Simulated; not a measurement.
# BiYb, r2SCAN: a self-consistent calculation at fixed positions

Program: an electronic-structure code (development build), plane waves with its own PAW datasets. The cell is a known structure type with other elements put in, then strained and with its atoms displaced. It was generated, and needn't be a real material.

## Input

Lengths are in Å, energies in eV and positions fractional. Keys for the starting density, mixing and convergence are left out.

```yaml
crystal:
  lattice:
    - [3.957347, 0.086515, -0.077718]
    - [0.086515, 3.981293, -0.139462]
    - [-0.077718, -0.139462, 3.811284]
  atoms:
    - { symbol: Bi, position: [0.984481, 0.922299, 0.002788] }
    - { symbol: Yb, position: [0.467581, 0.443362, 0.535304] }
kpoints:
  mp_grid: { grid: [5, 5, 5], shift: [0.0, 0.0, 0.5] }
magnetization:
  spin_polarized: false
scf:
  occupations: { method: fermi_dirac }
  lower_state_search: standard
hamiltonian:
  pseudopotentials: { kind: paw }
  xc: r2scan
basis:
  ecutwfc: 500
```

## Result

- Free energy: -26218.4440 eV per cell, -13109.2220 eV per atom (its zero depends on the PAW datasets)
- Energy extrapolated to zero smearing: -26218.3999 eV per cell
- Valence electrons: 39
- k-points at the start of the run: 63
- Spin: not polarised

Electrons near each atom are the smooth valence density's integral over a sphere (radii in Å: Bi 1.40, Yb 1.40). The spheres may overlap, only waves up to 11 Å⁻¹ are summed, and the values aren't ionic charges.

| Atom | Electrons |
|---|---|
| Bi 1 | 12.98 |
| Yb 2 | 21.99 |

Long-wave Fourier components of the smooth valence density, as its integral over the cell times exp(-iG·r), in electrons:

| h k l | d, Å | Re | Im |
|---|---|---|---|
| 0 1 0 | 3.971 | -8.62 | -1.75 |
| 1 0 0 | 3.952 | -8.26 | -2.82 |
| 0 0 1 | 3.802 | -8.12 | 3.91 |
| 1 1 0 | 2.861 | 19.8 | 12.6 |
| 0 1 -1 | 2.848 | 19.9 | 12.3 |
| 1 0 -1 | 2.793 | 21.6 | 7.35 |
| 1 -1 0 | 2.745 | 21.9 | -5.05 |
| 1 0 1 | 2.690 | 22.3 | 0.27 |
| 0 1 1 | 2.655 | 21.1 | 5.10 |
| 1 1 -1 | 2.377 | -5.23 | -6.63 |
| 1 -1 1 | 2.250 | -7.70 | 2.83 |
| 1 1 1 | 2.205 | -8.21 | -1.66 |
| 1 -1 -1 | 2.202 | -8.48 | -2.75 |
| 0 2 0 | 1.986 | 11.3 | 11.2 |

This state isn't known to be the ground state.
